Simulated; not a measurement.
# H8Ru2Mg4, PBE: a self-consistent calculation at fixed positions

Program: an electronic-structure code (development build), plane waves with its own PAW datasets. The cell is strained, with displaced atoms. It was generated, and needn't be a real material.

## Input

Lengths are in Å, energies in eV and positions fractional. Keys for the starting density, mixing and convergence are left out.

```yaml
crystal:
  lattice:
    - [3.406228, 4.079665, -0.026308]
    - [3.478093, -4.139519, -0.006325]
    - [0.022471, 0.01146, -4.658107]
  atoms:
    - { symbol: H, position: [0.261911, 0.726638, 0.518335] }
    - { symbol: H, position: [0.710823, 0.251569, 0.009138] }
    - { symbol: H, position: [0.710048, 0.263944, 0.471727] }
    - { symbol: H, position: [0.283851, 0.720768, 0.970473] }
    - { symbol: Ru, position: [0.128448, 0.870691, 0.748154] }
    - { symbol: Ru, position: [0.883439, 0.128818, 0.245097] }
    - { symbol: H, position: [0.881424, 0.617903, 0.75171] }
    - { symbol: H, position: [0.106628, 0.324756, 0.245896] }
    - { symbol: H, position: [0.672747, 0.874757, 0.257536] }
    - { symbol: H, position: [0.361863, 0.110934, 0.73123] }
    - { symbol: Mg, position: [0.610436, 0.924859, 0.73937] }
    - { symbol: Mg, position: [0.325169, 0.051906, 0.24569] }
    - { symbol: Mg, position: [0.928838, 0.637256, 0.246381] }
    - { symbol: Mg, position: [0.075121, 0.330318, 0.783905] }
kpoints:
  mp_grid: { grid: [4, 4, 4], shift: [0.5, 0.5, 0.5] }
magnetization:
  spin_polarized: false
scf:
  occupations: { method: fermi_dirac }
  lower_state_search: "off"
hamiltonian:
  pseudopotentials: { kind: paw }
  xc: pbe
basis:
  ecutwfc: 420
```

## Result

- Free energy: -19582.5443 eV per cell, -1398.7532 eV per atom (its zero depends on the PAW datasets)
- Energy extrapolated to zero smearing: -19582.5441 eV per cell
- Valence electrons: 80
- k-points at the start of the run: 32
- Spin: not polarised

Electrons near each atom are the smooth valence density's integral over a sphere (radii in Å: H 0.66, Ru 1.40, Mg 1.40). The spheres may overlap, only waves up to 11 Å⁻¹ are summed, and the values aren't ionic charges.

| Atom | Electrons |
|---|---|
| H 1 | 0.77 |
| H 2 | 0.71 |
| H 3 | 0.71 |
| H 4 | 0.73 |
| Ru 5 | 15.89 |
| Ru 6 | 16.03 |
| H 7 | 0.70 |
| H 8 | 0.88 |
| H 9 | 0.75 |
| H 10 | 0.77 |
| Mg 11 | 9.25 |
| Mg 12 | 9.34 |
| Mg 13 | 9.17 |
| Mg 14 | 9.28 |

Long-wave Fourier components of the smooth valence density, as its integral over the cell times exp(-iG·r), in electrons:

| h k l | d, Å | Re | Im |
|---|---|---|---|
| 0 1 0 | 5.323 | 24.9 | 0.00 |
| 1 0 0 | 5.232 | 24.2 | -2.94 |
| 0 0 1 | 4.658 | 1.77 | -0.17 |
| 1 -1 0 | 4.109 | -9.81 | -0.32 |
| 0 1 1 | 3.513 | -11.3 | -1.21 |
| 0 1 -1 | 3.498 | 9.09 | -2.63 |
| 1 0 1 | 3.497 | 13.1 | -4.15 |
| 1 0 -1 | 3.461 | -8.84 | 2.60 |
| 1 1 0 | 3.442 | -4.03 | -5.57 |
| 1 -1 1 | 3.089 | -5.04 | -0.04 |
| 1 -1 -1 | 3.074 | 5.29 | 2.82 |
| 1 1 1 | 2.781 | -1.23 | -2.11 |
| 1 1 -1 | 2.755 | -0.36 | 0.00 |
| 0 2 0 | 2.661 | 1.10 | 0.06 |

This state isn't known to be the ground state.
